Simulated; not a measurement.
# Ti4Mn2, BLYP with spin-orbit coupling: a self-consistent calculation at fixed positions

Program: an electronic-structure code (development build), plane waves with its own PAW datasets. The cell is a known structure type with other elements put in, at an estimated volume. It was generated, and needn't be a real material.

## Input

Lengths are in Å, energies in eV and positions fractional. Keys for the starting density, mixing and convergence are left out.

```yaml
crystal:
  lattice:
    - [4.263664, 0.0, 0.0]
    - [-2.131832, 3.692445, 0.0]
    - [0.0, 0.0, 5.223057]
  atoms:
    - { symbol: Ti, position: [0.3333, 0.6667, 0.75], spin: 1, spin_axis: [1.0, 0.0, 0.0] }
    - { symbol: Ti, position: [0.6666, 0.3333, 0.25], spin: 1, spin_axis: [1.0, 0.0, 0.0] }
    - { symbol: Mn, position: [0.3333, 0.6667, 0.25], spin: 4.5, spin_axis: [1.0, 0.0, 0.0] }
    - { symbol: Mn, position: [0.6666, 0.3333, 0.75], spin: 4.5, spin_axis: [1.0, 0.0, 0.0] }
    - { symbol: Ti, position: [0.0, 0.0, 0.0], spin: 1, spin_axis: [1.0, 0.0, 0.0] }
    - { symbol: Ti, position: [0.0, 0.0, 0.5], spin: 1, spin_axis: [1.0, 0.0, 0.0] }
kpoints:
  mp_grid: { grid: [5, 5, 4], shift: [0.0, 0.0, 0.0] }
magnetization:
  noncollinear: true
  spin_orbit: true
scf:
  occupations: { method: fermi_dirac, width: 0.0278 }
hamiltonian:
  pseudopotentials: { kind: paw_fr }
  xc: blyp
basis:
  ecutwfc: 420
```

## Result

- Free energy: -17835.6242 eV per cell, -2972.6040 eV per atom (its zero depends on the PAW datasets)
- Energy extrapolated to zero smearing: -17835.6112 eV per cell
- Valence electrons: 78
- k-points at the start of the run: 31
- Spin: spinor wavefunctions
- Total spin moment of the cell: about (2.0, 0.0, 0.0) μB

Electrons near each atom are the smooth valence density's integral over a sphere (radii in Å: Ti 1.40, Mn 1.40). The spheres may overlap, only waves up to 11 Å⁻¹ are summed, and the values aren't ionic charges. The spin moments are the program's own, under a smooth weight round each atom that overlaps its neighbours', so an atom can show some of a neighbour's spin and they needn't add up to the total.

| Atom | Electrons | Spin moment (x, y, z), μB |
|---|---|---|
| Ti 1 | 11.37 | -0.14, 0.00, 0.00 |
| Ti 2 | 11.37 | -0.14, 0.00, 0.00 |
| Mn 3 | 14.96 | 1.23, 0.00, 0.00 |
| Mn 4 | 14.96 | 1.23, 0.00, 0.00 |
| Ti 5 | 11.26 | -0.07, 0.00, 0.00 |
| Ti 6 | 11.26 | -0.07, 0.00, 0.00 |

Long-wave Fourier components of the smooth valence density, as its integral over the cell times exp(-iG·r), in electrons:

| h k l | d, Å | Re | Im |
|---|---|---|---|
| 0 1 0 | 3.692 | -3.19 | 0.00 |
| 1 0 0 | 3.692 | -3.20 | -0.01 |
| 1 -1 0 | 3.692 | -3.20 | -0.01 |
| 0 1 1 | 3.015 | 5.42 | 0.00 |
| 0 1 -1 | 3.015 | -5.42 | 0.00 |
| 1 0 1 | 3.015 | -5.42 | 0.00 |
| 1 0 -1 | 3.015 | 5.42 | 0.00 |
| 1 -1 1 | 3.015 | 5.42 | 0.00 |
| 1 -1 -1 | 3.015 | -5.42 | 0.00 |
| 0 0 2 | 2.611 | -19.2 | 0.00 |
| 0 1 2 | 2.132 | 23.6 | 0.00 |
| 0 1 -2 | 2.132 | 23.6 | 0.00 |
| 1 0 2 | 2.132 | 23.6 | 0.00 |
| 1 0 -2 | 2.132 | 23.6 | 0.00 |

This state isn't known to be the ground state.
